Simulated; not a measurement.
# Ni2O8W2Re2N4F12, a composed functional: a self-consistent calculation at fixed positions

Program: an electronic-structure code (development build), plane waves with its own PAW datasets. The cell is a stack of two films. It was generated, and needn't be a real material.

## Input

Lengths are in Å, energies in eV and positions fractional. Keys for the starting density, mixing and convergence are left out.

```yaml
crystal:
  lattice:
    - [4.743787, -0.001741, 0.015588]
    - [-0.00219, 5.949826, -0.049171]
    - [0.054915, -0.137669, 16.83025]
  atoms:
    - { symbol: Ni, position: [0.341202, 0.86447, 0.165133] }
    - { symbol: Ni, position: [0.343512, 0.545934, 0.019871] }
    - { symbol: O, position: [0.058605, 0.320041, 0.068559] }
    - { symbol: O, position: [0.611277, 0.311873, 0.260599] }
    - { symbol: O, position: [0.612019, 0.097157, 0.114553] }
    - { symbol: O, position: [0.060394, 0.102195, 0.217203] }
    - { symbol: O, position: [0.099567, 0.584267, 0.204978] }
    - { symbol: O, position: [0.571898, 0.593248, 0.121229] }
    - { symbol: O, position: [0.576446, 0.836331, 0.269523] }
    - { symbol: O, position: [0.099143, 0.827977, 0.064687] }
    - { symbol: W, position: [0.838217, 0.395052, 0.16703] }
    - { symbol: W, position: [0.830321, 0.024543, 0.020542] }
    - { symbol: Re, position: [0.106879, 0.606565, 0.482646] }
    - { symbol: Re, position: [0.105008, 0.11097, 0.810232] }
    - { symbol: "N", position: [0.805432, 0.099367, 0.372587] }
    - { symbol: "N", position: [0.808705, 0.6107, 0.702543] }
    - { symbol: "N", position: [0.403935, 0.100834, 0.591351] }
    - { symbol: "N", position: [0.394457, 0.612841, 0.92217] }
    - { symbol: F, position: [0.333056, 0.846372, 0.430745] }
    - { symbol: F, position: [0.335921, 0.340606, 0.762354] }
    - { symbol: F, position: [0.339718, 0.604016, 0.585371] }
    - { symbol: F, position: [0.330315, 0.109107, 0.91677] }
    - { symbol: F, position: [0.345203, 0.373718, 0.432911] }
    - { symbol: F, position: [0.343513, 0.870305, 0.761996] }
    - { symbol: F, position: [0.872397, 0.854948, 0.5357] }
    - { symbol: F, position: [0.866001, 0.354871, 0.864462] }
    - { symbol: F, position: [0.86339, 0.595208, 0.378347] }
    - { symbol: F, position: [0.877139, 0.108699, 0.708686] }
    - { symbol: F, position: [0.868438, 0.369873, 0.53263] }
    - { symbol: F, position: [0.882774, 0.875091, 0.864913] }
kpoints:
  mp_grid: { grid: [4, 3, 1], shift: [0.5, 0.0, 0.5] }
magnetization:
  spin_polarized: false
scf:
  occupations: { method: cold, width: 0.0912 }
  lower_state_search: "off"
hamiltonian:
  pseudopotentials: { kind: paw }
  xc: { exchange: r2scan, correlation: pbe }
basis:
  ecutwfc: 500
```

## Result

- Free energy: -69988.6201 eV per cell, -2332.9540 eV per atom (its zero depends on the PAW datasets)
- Energy extrapolated to zero smearing: -69988.6223 eV per cell
- Valence electrons: 246
- k-points at the start of the run: 6
- Spin: not polarised

Electrons near each atom are the smooth valence density's integral over a sphere (radii in Å: Ni 1.38, O 0.95, W 1.40, Re 1.40, N 1.02, F 0.96). The spheres may overlap, only waves up to 11 Å⁻¹ are summed, and the values aren't ionic charges.

| Atom | Electrons |
|---|---|
| Ni 1 | 17.37 |
| Ni 2 | 17.94 |
| O 3 | 5.68 |
| O 4 | 5.42 |
| O 5 | 5.67 |
| O 6 | 5.40 |
| O 7 | 5.70 |
| O 8 | 5.74 |
| O 9 | 5.19 |
| O 10 | 5.66 |
| W 11 | 12.99 |
| W 12 | 12.24 |
| Re 13 | 13.32 |
| Re 14 | 13.51 |
| N 15 | 3.88 |
| N 16 | 3.95 |
| N 17 | 3.94 |
| N 18 | 4.43 |
| F 19 | 6.63 |
| F 20 | 6.67 |
| F 21 | 6.61 |
| F 22 | 6.69 |
| F 23 | 6.64 |
| F 24 | 6.65 |
| F 25 | 6.63 |
| F 26 | 6.66 |
| F 27 | 6.59 |
| F 28 | 6.62 |
| F 29 | 6.64 |
| F 30 | 6.69 |

Long-wave Fourier components of the smooth valence density, as its integral over the cell times exp(-iG·r), in electrons:

| h k l | d, Å | Re | Im |
|---|---|---|---|
| 0 0 1 | 16.828 | 31.7 | -18.8 |
| 0 0 2 | 8.414 | 12.0 | -19.2 |
| 0 1 0 | 5.949 | -2.35 | 6.69 |
| 0 1 -1 | 5.638 | -0.76 | -22.1 |
| 0 0 3 | 5.609 | -42.6 | -23.4 |
| 0 1 1 | 5.580 | 29.7 | 3.69 |
| 0 1 -2 | 4.896 | -34.7 | 11.8 |
| 0 1 2 | 4.820 | -15.7 | 21.2 |
| 1 0 0 | 4.744 | 13.8 | -23.0 |
| 1 0 1 | 4.574 | -0.60 | 4.27 |
| 1 0 -1 | 4.558 | -15.2 | -19.5 |
| 0 0 4 | 4.207 | 12.7 | 1.60 |
| 1 0 2 | 4.144 | 2.73 | -2.36 |
| 1 0 -2 | 4.121 | 3.19 | -20.7 |

This state isn't known to be the ground state.
